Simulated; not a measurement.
# Zr2In2Au4, PBE: a self-consistent calculation at fixed positions

Program: an electronic-structure code (development build), plane waves with its own PAW datasets. The cell is disordered. It was generated, and needn't be a real material.

## Input

Lengths are in Å, energies in eV and positions fractional. Keys for the starting density, mixing and convergence are left out.

```yaml
crystal:
  lattice:
    - [5.843478, 0.329792, -0.14182]
    - [0.424943, 5.196069, -0.489849]
    - [-0.60036, -0.422304, 5.512441]
  atoms:
    - { symbol: Zr, position: [0.520198, 0.797515, 0.42596] }
    - { symbol: Zr, position: [0.255224, 0.120186, 0.858508] }
    - { symbol: In, position: [0.777875, 0.297183, 0.58395] }
    - { symbol: In, position: [0.083137, 0.645316, 0.188507] }
    - { symbol: Au, position: [0.157267, 0.202075, 0.358768] }
    - { symbol: Au, position: [0.711769, 0.166667, 0.098712] }
    - { symbol: Au, position: [0.917671, 0.765994, 0.759482] }
    - { symbol: Au, position: [0.556159, 0.617965, 0.919364] }
kpoints:
  mp_grid: { grid: [3, 4, 4], shift: [0.5, 0.0, 0.5] }
magnetization:
  spin_polarized: false
scf:
  occupations: { method: gaussian, width: 0.0426 }
  lower_state_search: "off"
hamiltonian:
  pseudopotentials: { kind: paw }
  xc: pbe
basis:
  ecutwfc: 420
```

## Result

- Free energy: -72160.5010 eV per cell, -9020.0626 eV per atom (its zero depends on the PAW datasets)
- Energy extrapolated to zero smearing: -72160.4967 eV per cell
- Valence electrons: 126
- k-points at the start of the run: 24
- Spin: not polarised

Electrons near each atom are the smooth valence density's integral over a sphere (radii in Å: Zr 1.40, In 1.40, Au 1.40). The spheres may overlap, only waves up to 11 Å⁻¹ are summed, and the values aren't ionic charges.

| Atom | Electrons |
|---|---|
| Zr 1 | 10.00 |
| Zr 2 | 9.94 |
| In 3 | 11.74 |
| In 4 | 11.60 |
| Au 5 | 18.05 |
| Au 6 | 17.92 |
| Au 7 | 18.06 |
| Au 8 | 18.00 |

Long-wave Fourier components of the smooth valence density, as its integral over the cell times exp(-iG·r), in electrons:

| h k l | d, Å | Re | Im |
|---|---|---|---|
| 1 0 0 | 5.760 | 5.52 | 13.0 |
| 0 0 1 | 5.438 | 10.4 | 0.58 |
| 0 1 0 | 5.118 | 2.36 | -1.68 |
| 1 0 -1 | 4.201 | 2.76 | 9.98 |
| 1 1 0 | 4.072 | 0.41 | -8.42 |
| 0 1 -1 | 4.068 | 13.8 | 12.3 |
| 1 0 1 | 3.746 | -22.9 | 6.48 |
| 1 1 -1 | 3.645 | 8.90 | 12.9 |
| 1 -1 0 | 3.619 | 6.99 | -1.11 |
| 0 1 1 | 3.459 | -20.8 | 4.24 |
| 1 -1 1 | 3.073 | 16.7 | 11.9 |
| 1 1 1 | 2.975 | 10.8 | 12.6 |
| 1 -1 -1 | 2.956 | -14.6 | -19.9 |
| 2 0 0 | 2.880 | -3.44 | -18.0 |

This state isn't known to be the ground state.
